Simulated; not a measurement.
# Ge2Ba2Ga2H2, PBE: a self-consistent calculation at fixed positions

Program: an electronic-structure code (development build), plane waves with its own PAW datasets. The cell is strained, with displaced atoms. It was generated, and needn't be a real material.

## Input

Lengths are in Å, energies in eV and positions fractional. Keys for the starting density, mixing and convergence are left out.

```yaml
crystal:
  lattice:
    - [2.125551, 3.701686, -5.067824]
    - [-2.109606, 3.692999, 0.000375]
    - [2.13964, 3.710858, 5.080342]
  atoms:
    - { symbol: Ge, position: [0.452621, 0.324061, 0.911977] }
    - { symbol: Ge, position: [0.961231, 0.28933, 0.398547] }
    - { symbol: Ba, position: [0.008001, 0.945374, 0.013621] }
    - { symbol: Ba, position: [0.498213, 0.998906, 0.492288] }
    - { symbol: Ga, position: [0.061208, 0.679244, 0.587811] }
    - { symbol: Ga, position: [0.568749, 0.640706, 0.143557] }
    - { symbol: H, position: [0.388884, 0.705518, 0.23926] }
    - { symbol: H, position: [0.919294, 0.634004, 0.765949] }
kpoints:
  mp_grid: { grid: [3, 5, 3], shift: [0.0, 0.0, 0.0] }
magnetization:
  spin_polarized: false
scf:
  occupations: { method: fermi_dirac }
  lower_state_search: "off"
hamiltonian:
  pseudopotentials: { kind: paw }
  xc: pbe
basis:
  ecutwfc: 420
```

## Result

- Free energy: -28089.7380 eV per cell, -3511.2172 eV per atom (its zero depends on the PAW datasets)
- Energy extrapolated to zero smearing: -28089.7326 eV per cell
- Valence electrons: 76
- k-points at the start of the run: 23
- Spin: not polarised

Electrons near each atom are the smooth valence density's integral over a sphere (radii in Å: Ge 1.40, Ba 1.40, Ga 1.40, H 0.66). The spheres may overlap, only waves up to 11 Å⁻¹ are summed, and the values aren't ionic charges.

| Atom | Electrons |
|---|---|
| Ge 1 | 13.01 |
| Ge 2 | 13.20 |
| Ba 3 | 7.43 |
| Ba 4 | 7.45 |
| Ga 5 | 12.34 |
| Ga 6 | 12.49 |
| H 7 | 0.79 |
| H 8 | 0.70 |

Long-wave Fourier components of the smooth valence density, as its integral over the cell times exp(-iG·r), in electrons:

| h k l | d, Å | Re | Im |
|---|---|---|---|
| 0 0 1 | 5.978 | -1.90 | -4.87 |
| 1 0 0 | 5.959 | 0.48 | -0.74 |
| 1 0 -1 | 5.074 | -29.8 | -0.67 |
| 0 1 1 | 3.923 | -2.23 | -0.17 |
| 1 1 0 | 3.922 | 3.48 | 1.34 |
| 1 1 1 | 3.700 | -12.8 | 1.81 |
| 1 0 1 | 3.690 | -13.9 | 2.29 |
| 0 1 0 | 3.670 | -9.89 | -0.41 |
| 1 0 -2 | 3.079 | 3.44 | -3.64 |
| 2 0 -1 | 3.071 | 0.23 | 4.12 |
| 0 1 2 | 2.992 | 35.2 | -1.94 |
| 0 0 2 | 2.989 | 14.3 | 0.81 |
| 2 1 0 | 2.987 | 13.2 | -0.78 |
| 2 0 0 | 2.980 | 36.2 | -2.24 |

This state isn't known to be the ground state.
